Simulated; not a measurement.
# Bi2O4Cl, PBE: a self-consistent calculation at fixed positions

Program: an electronic-structure code (development build), plane waves with its own PAW datasets. The cell is a crystal's, with a point defect. It was generated, and needn't be a real material.

## Input

Lengths are in Å, energies in eV and positions fractional. Keys for the starting density, mixing and convergence are left out.

```yaml
crystal:
  lattice:
    - [3.777967, -0.141265, 0.060186]
    - [-0.141265, 4.106168, -0.019684]
    - [0.138539, -0.045309, 9.371843]
  atoms:
    - { symbol: Bi, position: [0.47292, 0.519005, 0.719277] }
    - { symbol: Bi, position: [0.520706, 0.476383, 0.290392] }
    - { symbol: O, position: [0.496864, 0.980952, 0.82794] }
    - { symbol: O, position: [0.026071, 0.476796, 0.80149] }
    - { symbol: O, position: [0.47101, 0.936849, 0.143051] }
    - { symbol: O, position: [0.985941, 0.516312, 0.161241] }
    - { symbol: Cl, position: [0.023062, 0.015934, 0.497171] }
kpoints:
  mp_grid: { grid: [5, 5, 2], shift: [0.0, 0.0, 0.0] }
magnetization:
  spin_polarized: true
scf:
  occupations: { method: fermi_dirac }
hamiltonian:
  pseudopotentials: { kind: paw }
  xc: pbe
total_charge: 1
basis:
  ecutwfc: 420
```

## Result

- Free energy: -28137.2884 eV per cell, -4019.6126 eV per atom (its zero depends on the PAW datasets)
- Energy extrapolated to zero smearing: -28137.2121 eV per cell
- Valence electrons: 60
- k-points at the start of the run: 26
- Spin: collinear
- Total spin moment of the cell: about 3.6 μB

Electrons near each atom are the smooth valence density's integral over a sphere (radii in Å: Bi 1.40, O 0.95, Cl 1.28). The spheres may overlap, only waves up to 11 Å⁻¹ are summed, and the values aren't ionic charges. The spin moments are the program's own, from other spheres that don't overlap.

| Atom | Electrons | Spin moment, μB |
|---|---|---|
| Bi 1 | 12.99 | 0.02 |
| Bi 2 | 12.51 | 0.01 |
| O 3 | 5.30 | 0.94 |
| O 4 | 5.63 | 0.37 |
| O 5 | 5.18 | 1.21 |
| O 6 | 5.37 | 0.71 |
| Cl 7 | 6.08 | 0.07 |

Long-wave Fourier components of the smooth valence density, as its integral over the cell times exp(-iG·r), in electrons:

| h k l | d, Å | Re | Im |
|---|---|---|---|
| 0 0 1 | 9.368 | -1.19 | 1.27 |
| 0 0 2 | 4.684 | -24.8 | -0.92 |
| 0 1 0 | 4.098 | -15.5 | 1.52 |
| 1 0 0 | 3.770 | -14.0 | -2.38 |
| 0 1 -1 | 3.765 | 1.04 | 2.06 |
| 0 1 1 | 3.744 | 0.26 | 2.13 |
| 1 0 1 | 3.534 | 1.87 | -0.19 |
| 1 0 -1 | 3.461 | -4.21 | 0.19 |
| 0 0 3 | 3.123 | -9.90 | -6.48 |
| 0 1 -2 | 3.096 | 17.2 | -0.88 |
| 0 1 2 | 3.072 | 23.0 | -0.27 |
| 1 0 2 | 2.981 | 14.4 | -0.98 |
| 1 0 -2 | 2.894 | 15.4 | 1.84 |
| 1 -1 0 | 2.879 | 1.07 | 1.73 |

This state isn't known to be the ground state.
